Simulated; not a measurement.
# Cs15RbH16, r2SCAN: a self-consistent calculation at fixed positions

Program: an electronic-structure code (development build), plane waves with its own PAW datasets. The cell is a crystal's, with a point defect. It was generated, and needn't be a real material. It carries a charge of +2 e.

## Input

Lengths are in Å, energies in eV and positions fractional. Keys for the starting density, mixing and convergence are left out.

```yaml
crystal:
  lattice:
    - [-2.965711, 5.903171, 2.883605]
    - [3.042111, -5.973549, 8.867972]
    - [8.85008, 5.841445, 2.960005]
  atoms:
    - { symbol: Cs, position: [0.026201, 0.002671, 0.998566] }
    - { symbol: Cs, position: [0.998971, 0.245967, 0.251319] }
    - { symbol: Cs, position: [0.986398, 0.487745, 0.512498] }
    - { symbol: Cs, position: [0.011638, 0.760808, 0.747852] }
    - { symbol: Cs, position: [0.498198, 0.993165, 0.504775] }
    - { symbol: Cs, position: [0.510979, 0.249739, 0.754953] }
    - { symbol: Cs, position: [0.497875, 0.617843, 0.62776] }
    - { symbol: Cs, position: [0.50346, 0.511678, 0.000465] }
    - { symbol: Cs, position: [0.491613, 0.872543, 0.866693] }
    - { symbol: Cs, position: [0.510017, 0.752091, 0.257538] }
    - { symbol: Cs, position: [0.508134, 0.129044, 0.125943] }
    - { symbol: Rb, position: [0.50664, 0.379562, 0.378543] }
    - { symbol: Cs, position: [0.015352, 0.627546, 0.117702] }
    - { symbol: Cs, position: [0.004808, 0.868422, 0.382283] }
    - { symbol: Cs, position: [0.988739, 0.119457, 0.64163] }
    - { symbol: Cs, position: [0.995372, 0.373871, 0.872251] }
    - { symbol: H, position: [0.268727, 0.122639, 0.372098] }
    - { symbol: H, position: [0.262814, 0.371089, 0.614264] }
    - { symbol: H, position: [0.242844, 0.621634, 0.888585] }
    - { symbol: H, position: [0.242943, 0.875838, 0.123957] }
    - { symbol: H, position: [0.738167, 0.122519, 0.882892] }
    - { symbol: H, position: [0.738386, 0.489028, 0.761528] }
    - { symbol: H, position: [0.728539, 0.373001, 0.120675] }
    - { symbol: H, position: [0.771539, 0.754044, 0.984927] }
    - { symbol: H, position: [0.756627, 0.622933, 0.371599] }
    - { symbol: H, position: [0.758816, 0.995922, 0.249858] }
    - { symbol: H, position: [0.754446, 0.871693, 0.626531] }
    - { symbol: H, position: [0.752106, 0.257632, 0.514039] }
    - { symbol: H, position: [0.260302, 0.512326, 0.253319] }
    - { symbol: H, position: [0.246335, 0.734291, 0.508103] }
    - { symbol: H, position: [0.251504, 0.993559, 0.7434] }
    - { symbol: H, position: [0.240173, 0.257259, 0.981885] }
kpoints:
  mp_grid: { grid: [3, 2, 2], shift: [0.5, 0.5, 0.5] }
magnetization:
  spin_polarized: false
scf:
  occupations: { method: fermi_dirac }
  lower_state_search: "off"
hamiltonian:
  pseudopotentials: { kind: paw }
  xc: r2scan
total_charge: 2
basis:
  ecutwfc: 500
```

## Result

- Free energy: -88837.5910 eV per cell, -2776.1747 eV per atom (its zero depends on the PAW datasets)
- Energy extrapolated to zero smearing: -88837.4099 eV per cell
- Valence electrons: 158
- k-points at the start of the run: 6
- Spin: not polarised

Electrons near each atom are the smooth valence density's integral over a sphere (radii in Å: Cs 1.40, Rb 1.40, H 0.66). The spheres may overlap, only waves up to 11 Å⁻¹ are summed, and the values aren't ionic charges.

| Atom | Electrons |
|---|---|
| Cs 1 | 6.69 |
| Cs 2 | 6.68 |
| Cs 3 | 6.69 |
| Cs 4 | 6.69 |
| Cs 5 | 6.68 |
| Cs 6 | 6.69 |
| Cs 7 | 6.68 |
| Cs 8 | 6.69 |
| Cs 9 | 6.69 |
| Cs 10 | 6.68 |
| Cs 11 | 6.69 |
| Rb 12 | 7.46 |
| Cs 13 | 6.69 |
| Cs 14 | 6.68 |
| Cs 15 | 6.68 |
| Cs 16 | 6.69 |
| H 17 | 0.61 |
| H 18 | 0.61 |
| H 19 | 0.62 |
| H 20 | 0.61 |
| H 21 | 0.62 |
| H 22 | 0.61 |
| H 23 | 0.61 |
| H 24 | 0.61 |
| H 25 | 0.61 |
| H 26 | 0.61 |
| H 27 | 0.62 |
| H 28 | 0.61 |
| H 29 | 0.60 |
| H 30 | 0.61 |
| H 31 | 0.63 |
| H 32 | 0.61 |

Long-wave Fourier components of the smooth valence density, as the integral over the cell of the density times exp(-iG·r), in electrons:

| h k l | d, Å | Re | Im |
|---|---|---|---|
| 0 1 0 | 10.570 | 0.02 | 0.41 |
| 0 0 1 | 10.523 | -0.15 | 2.66 |
| 0 1 1 | 8.386 | 0.60 | 0.35 |
| 0 1 -1 | 6.782 | 0.31 | -0.99 |
| 1 0 0 | 6.775 | -0.71 | -0.02 |
| 1 -1 0 | 6.583 | -0.98 | -1.42 |
| 1 0 1 | 6.505 | 1.22 | -0.58 |
| 1 -1 1 | 5.905 | -0.62 | -1.53 |
| 1 -1 -1 | 5.305 | -0.15 | 1.01 |
| 0 2 0 | 5.285 | 0.04 | 1.82 |
| 0 0 2 | 5.261 | -0.65 | 0.62 |
| 1 1 1 | 5.236 | 1.18 | 0.34 |
| 0 2 1 | 5.177 | -1.70 | -2.95 |
| 0 1 2 | 5.160 | -2.12 | 0.73 |

This state isn't known to be the ground state.
